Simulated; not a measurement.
# Re2Ga2Zn2, r2SCAN with spin-orbit coupling: a self-consistent calculation at fixed positions

Program: an electronic-structure code (development build), plane waves with its own PAW datasets. The cell is a known structure type with other elements put in, at an estimated volume. It was generated, and needn't be a real material.

## Input

Lengths are in Å, energies in eV and positions fractional. Keys for the starting density, mixing and convergence are left out.

```yaml
crystal:
  lattice:
    - [3.199788, 0.0, 0.0]
    - [0.0, 3.199788, 0.0]
    - [0.0, 0.0, 8.068089]
  atoms:
    - { symbol: Re, position: [0.75, 0.75, 0.73063], spin: 2, spin_axis: [0.0, 0.0, 1.0] }
    - { symbol: Re, position: [0.25, 0.25, 0.26937], spin: 2, spin_axis: [0.0, 0.0, 1.0] }
    - { symbol: Ga, position: [0.25, 0.25, 0.9146] }
    - { symbol: Ga, position: [0.75, 0.75, 0.0854] }
    - { symbol: Zn, position: [0.75, 0.75, 0.4152] }
    - { symbol: Zn, position: [0.25, 0.25, 0.5848] }
kpoints:
  mp_grid: { grid: [6, 6, 3], shift: [0.5, 0.5, 0.5] }
magnetization:
  noncollinear: true
  spin_orbit: true
scf:
  occupations: { method: fermi_dirac, width: 0.0872 }
hamiltonian:
  pseudopotentials: { kind: paw_fr }
  xc: r2scan
basis:
  ecutwfc: 500
```

## Result

- Free energy: -35932.5955 eV per cell, -5988.7659 eV per atom (its zero depends on the PAW datasets)
- Energy extrapolated to zero smearing: -35932.5660 eV per cell
- Valence electrons: 80
- k-points at the start of the run: 12
- Spin: spinor wavefunctions, with every site's spin moment under 0.01 μB

Electrons near each atom are the smooth valence density's integral over a sphere (radii in Å: Re 1.40, Ga 1.40, Zn 1.40). The spheres may overlap, only waves up to 11 Å⁻¹ are summed, and the values aren't ionic charges.

| Atom | Electrons |
|---|---|
| Re 1 | 13.80 |
| Re 2 | 13.80 |
| Ga 3 | 12.38 |
| Ga 4 | 12.38 |
| Zn 5 | 11.98 |
| Zn 6 | 11.98 |

Long-wave Fourier components of the smooth valence density, as its integral over the cell times exp(-iG·r), in electrons:

| h k l | d, Å | Re | Im |
|---|---|---|---|
| 0 0 1 | 8.068 | -1.82 | 0.00 |
| 0 0 2 | 4.034 | -1.38 | 0.00 |
| 0 1 1 | 2.974 | 1.57 | 0.00 |
| 0 1 -1 | 2.974 | -1.57 | 0.00 |
| 1 0 1 | 2.974 | 1.57 | 0.00 |
| 1 0 -1 | 2.974 | -1.57 | 0.00 |
| 0 0 3 | 2.689 | 4.93 | 0.00 |
| 0 1 2 | 2.507 | 4.23 | 0.00 |
| 0 1 -2 | 2.507 | -4.23 | 0.00 |
| 1 0 2 | 2.507 | 4.23 | 0.00 |
| 1 0 -2 | 2.507 | -4.23 | 0.00 |
| 1 1 0 | 2.263 | -40.5 | 0.00 |
| 1 -1 0 | 2.263 | 40.5 | 0.00 |
| 1 1 1 | 2.179 | 0.26 | 0.00 |

This state isn't known to be the ground state.
